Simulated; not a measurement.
# CSi2, r2SCAN0: a self-consistent calculation at fixed positions

Program: an electronic-structure code (development build), plane waves with its own PAW datasets. The cell is a known structure type with other elements put in, at an estimated volume. It was generated, and needn't be a real material.

## Input

Lengths are in Å, energies in eV and positions fractional. Keys for the starting density, mixing and convergence are left out.

```yaml
crystal:
  lattice:
    - [3.381047, 0.0, 0.0]
    - [-1.690523, 2.928076, 0.0]
    - [0.0, 0.0, 3.586458]
  atoms:
    - { symbol: C, position: [0.0, 0.0, 0.0] }
    - { symbol: Si, position: [0.3333, 0.6667, 0.5] }
    - { symbol: Si, position: [0.6666, 0.3333, 0.5] }
kpoints:
  mp_grid: { grid: [4, 4, 3], shift: [0, 0, 0] }
magnetization:
  spin_polarized: false
scf:
  occupations: { method: fermi_dirac, width: 0.0104 }
hamiltonian:
  pseudopotentials: { kind: paw }
  xc: r2scan0
basis:
  ecutwfc: 500
```

## Result

The hybrid ran on the mesh above. Its free energy and density were then corrected to a 6×6×5 mesh, by adding the change that an r2SCAN run showed between the two meshes.

- Free energy: -1519.4967 eV per cell, -506.4989 eV per atom (its zero depends on the PAW datasets)
- Valence electrons: 12
- k-points at the start of the run: 14
- Spin: not polarised

Electrons near each atom are the smooth valence density's integral over a sphere (radii in Å: C 1.06, Si 1.40). The spheres may overlap, only waves up to 11 Å⁻¹ are summed, and the values aren't ionic charges.

| Atom | Electrons |
|---|---|
| C 1 | 3.24 |
| Si 2 | 4.51 |
| Si 3 | 4.51 |

Long-wave Fourier components of the smooth valence density, as its integral over the cell times exp(-iG·r), in electrons:

| h k l | d, Å | Re | Im |
|---|---|---|---|
| 0 0 1 | 3.587 | -0.73 | 0.00 |
| 0 1 0 | 2.928 | 1.16 | 0.00 |
| 1 -1 0 | 2.928 | 1.16 | 0.00 |
| 1 0 0 | 2.928 | 1.16 | 0.00 |
| 0 1 1 | 2.268 | 1.81 | 0.00 |
| 0 1 -1 | 2.268 | 1.81 | 0.00 |
| 1 -1 1 | 2.268 | 1.81 | 0.00 |
| 1 -1 -1 | 2.268 | 1.81 | 0.00 |
| 1 0 1 | 2.268 | 1.81 | 0.00 |
| 1 0 -1 | 2.268 | 1.81 | 0.00 |
| 0 0 2 | 1.793 | 0.92 | 0.00 |
| 1 -2 0 | 1.690 | 0.04 | 0.00 |
| 1 1 0 | 1.690 | 0.04 | 0.00 |
| 2 -1 0 | 1.690 | 0.04 | 0.00 |

This state isn't known to be the ground state.
